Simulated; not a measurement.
# P6Ni6Pr2, a composed functional: a self-consistent calculation at fixed positions

Program: an electronic-structure code (development build), plane waves with its own PAW datasets. The cell is a known structure type with other elements put in, then strained and with its atoms displaced. It was generated, and needn't be a real material.

## Input

Lengths are in Å, energies in eV and positions fractional. Keys for the starting density, mixing and convergence are left out.

```yaml
crystal:
  lattice:
    - [1.947114, 3.446848, 0.047991]
    - [-1.84301, 3.386743, 0.017052]
    - [0.152796, 0.185455, 18.609548]
  atoms:
    - { symbol: P, position: [0.380728, 0.334178, 0.581082] }
    - { symbol: P, position: [0.632164, 0.658663, 0.085942] }
    - { symbol: P, position: [0.41788, 0.284401, 0.908135] }
    - { symbol: P, position: [0.616032, 0.729906, 0.423134] }
    - { symbol: Ni, position: [0.354108, 0.324786, 0.123692] }
    - { symbol: Ni, position: [0.70595, 0.612999, 0.622948] }
    - { symbol: Ni, position: [0.34357, 0.357682, 0.369104] }
    - { symbol: Ni, position: [0.670412, 0.65645, 0.866767] }
    - { symbol: Ni, position: [0.352163, 0.366231, 0.733822] }
    - { symbol: Ni, position: [0.691286, 0.617548, 0.251263] }
    - { symbol: P, position: [0.306015, 0.323832, 0.242624] }
    - { symbol: P, position: [0.695959, 0.597537, 0.751495] }
    - { symbol: Pr, position: [0.055236, 0.997187, 0.994042] }
    - { symbol: Pr, position: [0.932462, 0.017246, 0.489063] }
kpoints:
  mp_grid: { grid: [5, 6, 1], shift: [0.5, 0.5, 0.0] }
magnetization:
  spin_polarized: false
scf:
  occupations: { method: cold, width: 0.0202 }
  lower_state_search: "off"
hamiltonian:
  pseudopotentials: { kind: paw }
  xc: { exchange: slater, correlation: pbe }
basis:
  ecutwfc: 420
```

## Result

- Free energy: -52095.5121 eV per cell, -3721.1080 eV per atom (its zero depends on the PAW datasets)
- Energy extrapolated to zero smearing: -52095.5117 eV per cell
- Valence electrons: 164
- k-points at the start of the run: 15
- Spin: not polarised

Electrons near each atom are the smooth valence density's integral over a sphere (radii in Å: P 1.39, Ni 1.38, Pr 1.40). The spheres may overlap, only waves up to 11 Å⁻¹ are summed, and the values aren't ionic charges.

| Atom | Electrons |
|---|---|
| P 1 | 4.67 |
| P 2 | 4.70 |
| P 3 | 4.72 |
| P 4 | 4.88 |
| Ni 5 | 17.82 |
| Ni 6 | 17.65 |
| Ni 7 | 17.57 |
| Ni 8 | 17.88 |
| Ni 9 | 17.71 |
| Ni 10 | 17.69 |
| P 11 | 4.84 |
| P 12 | 4.94 |
| Pr 13 | 10.60 |
| Pr 14 | 10.83 |

Long-wave Fourier components of the smooth valence density, as its integral over the cell times exp(-iG·r), in electrons:

| h k l | d, Å | Re | Im |
|---|---|---|---|
| 0 0 1 | 18.605 | -2.22 | -0.10 |
| 0 0 2 | 9.303 | -13.5 | -1.18 |
| 0 0 3 | 6.202 | 2.77 | -0.69 |
| 0 0 4 | 4.651 | -15.3 | 2.88 |
| 0 0 5 | 3.721 | -6.40 | -3.96 |
| 1 1 0 | 3.415 | -23.6 | 1.32 |
| 1 1 1 | 3.370 | 9.13 | -3.25 |
| 1 0 0 | 3.357 | -37.0 | 5.98 |
| 1 1 -1 | 3.348 | -10.9 | -6.76 |
| 1 0 1 | 3.317 | -13.3 | -4.63 |
| 1 0 -1 | 3.290 | 10.1 | -5.06 |
| 0 1 0 | 3.270 | -46.3 | -4.87 |
| 1 1 2 | 3.226 | 21.9 | 2.45 |
| 0 1 -1 | 3.224 | 16.0 | 3.25 |

This state isn't known to be the ground state.
